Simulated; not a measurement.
# BaMg2Li2Si2, a composed functional: a self-consistent calculation at fixed positions

Program: an electronic-structure code (development build), plane waves with its own PAW datasets. The cell is strained, with displaced atoms. It was generated, and needn't be a real material.

## Input

Lengths are in Å, energies in eV and positions fractional. Keys for the starting density, mixing and convergence are left out.

```yaml
crystal:
  lattice:
    - [2.335715, 4.134877, -0.104463]
    - [-2.206234, 4.060121, -0.080967]
    - [-2.293964, 1.125374, 8.724799]
  atoms:
    - { symbol: Ba, position: [0.984894, 0.041724, 0.018273] }
    - { symbol: Mg, position: [0.85529, 0.272836, 0.586744] }
    - { symbol: Mg, position: [0.115363, 0.738336, 0.416379] }
    - { symbol: Li, position: [0.454476, 0.177532, 0.281242] }
    - { symbol: Li, position: [0.59425, 0.781972, 0.727008] }
    - { symbol: Si, position: [0.734121, 0.505929, 0.249173] }
    - { symbol: Si, position: [0.277517, 0.498703, 0.751256] }
kpoints:
  mp_grid: { grid: [5, 5, 2], shift: [0.5, 0.5, 0.5] }
magnetization:
  spin_polarized: false
scf:
  occupations: { method: fermi_dirac }
  lower_state_search: "off"
hamiltonian:
  pseudopotentials: { kind: paw }
  xc: { exchange: r2scan, correlation: pbe }
basis:
  ecutwfc: 500
```

## Result

- Free energy: -11507.3720 eV per cell, -1643.9103 eV per atom (its zero depends on the PAW datasets)
- Energy extrapolated to zero smearing: -11507.3602 eV per cell
- Valence electrons: 44
- k-points at the start of the run: 25
- Spin: not polarised

Electrons near each atom are the smooth valence density's integral over a sphere (radii in Å: Ba 1.40, Mg 1.40, Li 1.40, Si 1.40). The spheres may overlap, only waves up to 11 Å⁻¹ are summed, and the values aren't ionic charges.

| Atom | Electrons |
|---|---|
| Ba 1 | 7.39 |
| Mg 2 | 8.82 |
| Mg 3 | 8.83 |
| Li 4 | 2.76 |
| Li 5 | 2.76 |
| Si 6 | 3.19 |
| Si 7 | 3.12 |

Long-wave Fourier components of the smooth valence density, as its integral over the cell times exp(-iG·r), in electrons:

| h k l | d, Å | Re | Im |
|---|---|---|---|
| 0 0 1 | 8.737 | -8.59 | -0.78 |
| 0 0 2 | 4.368 | 4.24 | -1.23 |
| 1 1 0 | 4.072 | 13.2 | -0.27 |
| 1 0 0 | 3.960 | 11.5 | 2.10 |
| 1 0 -1 | 3.881 | -0.11 | 0.53 |
| 0 1 1 | 3.867 | 9.98 | -2.67 |
| 1 1 1 | 3.857 | 1.61 | -1.50 |
| 0 1 0 | 3.768 | 0.53 | -0.95 |
| 1 1 -1 | 3.545 | -8.85 | -1.36 |
| 1 0 1 | 3.384 | -8.06 | -1.19 |
| 0 1 2 | 3.342 | -7.02 | -1.17 |
| 1 0 -2 | 3.241 | 2.24 | 0.42 |
| 0 1 -1 | 3.159 | 0.97 | 0.09 |
| 1 1 2 | 3.157 | -0.43 | -1.72 |

This state isn't known to be the ground state.
